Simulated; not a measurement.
# Pd2F4, r2SCAN: a self-consistent calculation at fixed positions

Program: an electronic-structure code (development build), plane waves with its own PAW datasets. The cell is a known structure type with other elements put in, then strained and with its atoms displaced. It was generated, and needn't be a real material.

## Input

Lengths are in Å, energies in eV and positions fractional. Keys for the starting density, mixing and convergence are left out.

```yaml
crystal:
  lattice:
    - [3.240748, 0.031907, 0.129861]
    - [0.043657, 4.518736, 0.050567]
    - [0.612398, 0.055473, 4.418412]
  atoms:
    - { symbol: Pd, position: [0.062412, 0.964756, 0.019846] }
    - { symbol: Pd, position: [0.508898, 0.50464, 0.492542] }
    - { symbol: F, position: [0.928395, 0.343835, 0.305704] }
    - { symbol: F, position: [0.508639, 0.797459, 0.235678] }
    - { symbol: F, position: [0.062595, 0.6866, 0.71276] }
    - { symbol: F, position: [0.428255, 0.209815, 0.771981] }
kpoints:
  mp_grid: { grid: [6, 4, 4], shift: [0.0, 0.0, 0.0] }
magnetization:
  spin_polarized: false
scf:
  occupations: { method: fermi_dirac }
  lower_state_search: "off"
hamiltonian:
  pseudopotentials: { kind: paw }
  xc: r2scan
basis:
  ecutwfc: 500
```

## Result

- Free energy: -17201.0282 eV per cell, -2866.8380 eV per atom (its zero depends on the PAW datasets)
- Energy extrapolated to zero smearing: -17200.9980 eV per cell
- Valence electrons: 64
- k-points at the start of the run: 52
- Spin: not polarised

Electrons near each atom are the smooth valence density's integral over a sphere (radii in Å: Pd 1.40, F 0.96). The spheres may overlap, only waves up to 11 Å⁻¹ are summed, and the values aren't ionic charges.

| Atom | Electrons |
|---|---|
| Pd 1 | 17.92 |
| Pd 2 | 19.78 |
| F 3 | 7.04 |
| F 4 | 6.98 |
| F 5 | 6.92 |
| F 6 | 6.94 |

Long-wave Fourier components of the smooth valence density, as the integral over the cell of the density times exp(-iG·r), in electrons:

| h k l | d, Å | Re | Im |
|---|---|---|---|
| 0 1 0 | 4.517 | -2.82 | 4.06 |
| 0 0 1 | 4.390 | -2.20 | -2.24 |
| 1 0 0 | 3.192 | -1.27 | -5.77 |
| 0 1 1 | 3.183 | 27.3 | 2.08 |
| 0 1 -1 | 3.115 | 23.7 | 2.67 |
| 1 0 1 | 2.830 | 23.3 | -5.32 |
| 1 1 0 | 2.626 | 14.8 | -3.44 |
| 1 -1 0 | 2.588 | 10.5 | -7.11 |
| 1 1 1 | 2.429 | -17.6 | -2.63 |
| 1 0 -1 | 2.389 | 9.23 | -4.72 |
| 1 -1 1 | 2.369 | 14.1 | -4.05 |
| 0 2 0 | 2.259 | 4.36 | 4.58 |
| 0 0 2 | 2.195 | 1.03 | -0.04 |
| 1 1 -1 | 2.112 | 15.0 | 2.01 |

This state isn't known to be the ground state.
